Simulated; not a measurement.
# Ti4Te4, PBE: a self-consistent calculation at fixed positions

Program: an electronic-structure code (development build), plane waves with its own PAW datasets. The cell is a known structure type with other elements put in, at an estimated volume. It was generated, and needn't be a real material.

## Input

Lengths are in Å, energies in eV and positions fractional. Keys for the starting density, mixing and convergence are left out.

```yaml
crystal:
  lattice:
    - [2.05287995, 3.55569059, 5.55528018]
    - [-2.05287995, 3.55569059, 0.0]
    - [2.05287995, 3.55569059, -5.55528018]
  atoms:
    - { symbol: Ti, position: [0.0, 0.0, 0.0], spin: 1.0 }
    - { symbol: Ti, position: [0.5, 0.0, 0.5], spin: 1.0 }
    - { symbol: Ti, position: [0.25, 0.0, 0.75], spin: 1.0 }
    - { symbol: Ti, position: [0.75, 0.0, 0.25], spin: 1.0 }
    - { symbol: Te, position: [0.291665, 0.33334, 0.041665], spin: 0.0 }
    - { symbol: Te, position: [0.791665, 0.33334, 0.541665], spin: 0.0 }
    - { symbol: Te, position: [0.20833, 0.66667, 0.45833], spin: 0.0 }
    - { symbol: Te, position: [0.70833, 0.66667, 0.95833], spin: 0.0 }
kpoints:
  mp_grid: { grid: [3, 5, 3], shift: [0.0, 0.0, 0.0] }
magnetization:
  spin_polarized: true
scf:
  occupations: { method: fermi_dirac, width: 0.0346 }
hamiltonian:
  pseudopotentials: { kind: paw }
  xc: pbe
basis:
  ecutwfc: 420
```

## Result

- Free energy: -37921.9945 eV per cell, -4740.2493 eV per atom (its zero depends on the PAW datasets)
- Energy extrapolated to zero smearing: -37921.9827 eV per cell
- Valence electrons: 112
- k-points at the start of the run: 16
- Spin: collinear
- Total spin moment of the cell: about 4.4 μB

Electrons near each atom are the smooth valence density's integral over a sphere (radii in Å: Ti 1.40, Te 1.40). The spheres may overlap, only waves up to 11 Å⁻¹ are summed, and the values aren't ionic charges. The spin moments are the program's own, from other spheres that don't overlap.

| Atom | Electrons | Spin moment, μB |
|---|---|---|
| Ti 1 | 11.14 | 0.82 |
| Ti 2 | 11.14 | 0.82 |
| Ti 3 | 11.14 | 0.82 |
| Ti 4 | 11.14 | 0.82 |
| Te 5 | 14.39 | -0.01 |
| Te 6 | 14.39 | -0.01 |
| Te 7 | 14.39 | -0.01 |
| Te 8 | 14.39 | -0.01 |

Long-wave Fourier components of the smooth valence density, as its integral over the cell times exp(-iG·r), in electrons:

| h k l | d, Å | Re | Im |
|---|---|---|---|
| 1 0 1 | 3.556 | 11.8 | 0.00 |
| 1 1 1 | 3.556 | 11.8 | 0.00 |
| 0 1 0 | 3.556 | 11.8 | 0.00 |
| 0 0 2 | 2.995 | 32.5 | 0.00 |
| 2 0 0 | 2.995 | -32.5 | 0.00 |
| 0 1 2 | 2.995 | -32.5 | 0.00 |
| 2 1 0 | 2.995 | 32.5 | 0.00 |
| 1 1 -1 | 2.995 | -32.5 | 0.00 |
| 1 -1 -1 | 2.995 | 32.5 | 0.00 |
| 2 0 -2 | 2.778 | -7.94 | 0.00 |
| 1 0 -3 | 2.189 | 34.9 | 0.00 |
| 3 0 -1 | 2.189 | 34.9 | 0.00 |
| 1 -1 -3 | 2.189 | 34.9 | 0.00 |
| 2 1 -2 | 2.189 | 34.9 | 0.00 |

This state isn't known to be the ground state.
